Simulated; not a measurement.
# S2CuSc, a composed functional: a self-consistent calculation at fixed positions

Program: an electronic-structure code (development build), plane waves with its own PAW datasets. The cell is a slab in vacuum. It was generated, and needn't be a real material.

## Input

Lengths are in Å, energies in eV and positions fractional. Keys for the starting density, mixing and convergence are left out.

```yaml
crystal:
  lattice:
    - [5.884529, 0.0, 0.0]
    - [0.224147, 3.708945, 0.0]
    - [0.0, 0.0, 13.200626]
  atoms:
    - { symbol: S, position: [0.792848, 0.077423, 0.217414] }
    - { symbol: S, position: [0.228404, 0.572012, 0.139532] }
    - { symbol: Cu, position: [0.428419, 0.030418, 0.210879] }
    - { symbol: Sc, position: [0.970183, 0.080278, 0.044086] }
kpoints:
  mp_grid: { grid: [3, 5, 1], shift: [0.5, 0.5, 0.0] }
magnetization:
  spin_polarized: false
scf:
  occupations: { method: gaussian, width: 0.1805 }
  lower_state_search: "off"
hamiltonian:
  pseudopotentials: { kind: paw }
  xc: { exchange: { pbe: 0.23, slater: 0.77 }, correlation: vwn5 }
basis:
  ecutwfc: 420
```

## Result

- Free energy: -10446.2650 eV per cell, -2611.5662 eV per atom (its zero depends on the PAW datasets)
- Energy extrapolated to zero smearing: -10446.2319 eV per cell
- Valence electrons: 42
- k-points at the start of the run: 8
- Spin: not polarised

Electrons near each atom are the smooth valence density's integral over a sphere (radii in Å: S 1.32, Cu 1.40, Sc 1.40). The spheres may overlap, only waves up to 11 Å⁻¹ are summed, and the values aren't ionic charges.

| Atom | Electrons |
|---|---|
| S 1 | 5.21 |
| S 2 | 5.25 |
| Cu 3 | 18.49 |
| Sc 4 | 9.38 |

Long-wave Fourier components of the smooth valence density, as its integral over the cell times exp(-iG·r), in electrons:

| h k l | d, Å | Re | Im |
|---|---|---|---|
| 0 0 1 | 13.201 | 19.5 | -31.2 |
| 0 0 2 | 6.600 | -13.4 | -20.6 |
| 1 0 0 | 5.874 | -4.92 | -6.00 |
| 1 0 1 | 5.367 | -0.76 | 8.50 |
| 1 0 -1 | 5.367 | 10.9 | -13.3 |
| 0 0 3 | 4.400 | -11.8 | 7.33 |
| 1 0 2 | 4.388 | 13.6 | 6.34 |
| 1 0 -2 | 4.388 | 23.6 | 2.66 |
| 0 1 0 | 3.709 | 21.6 | -6.52 |
| 0 1 1 | 3.571 | 4.06 | -20.4 |
| 0 1 -1 | 3.571 | 12.5 | 13.8 |
| 1 0 3 | 3.522 | 14.9 | -8.79 |
| 1 0 -3 | 3.522 | 11.4 | 21.3 |
| 0 0 4 | 3.300 | 10.4 | 9.66 |

This state isn't known to be the ground state.
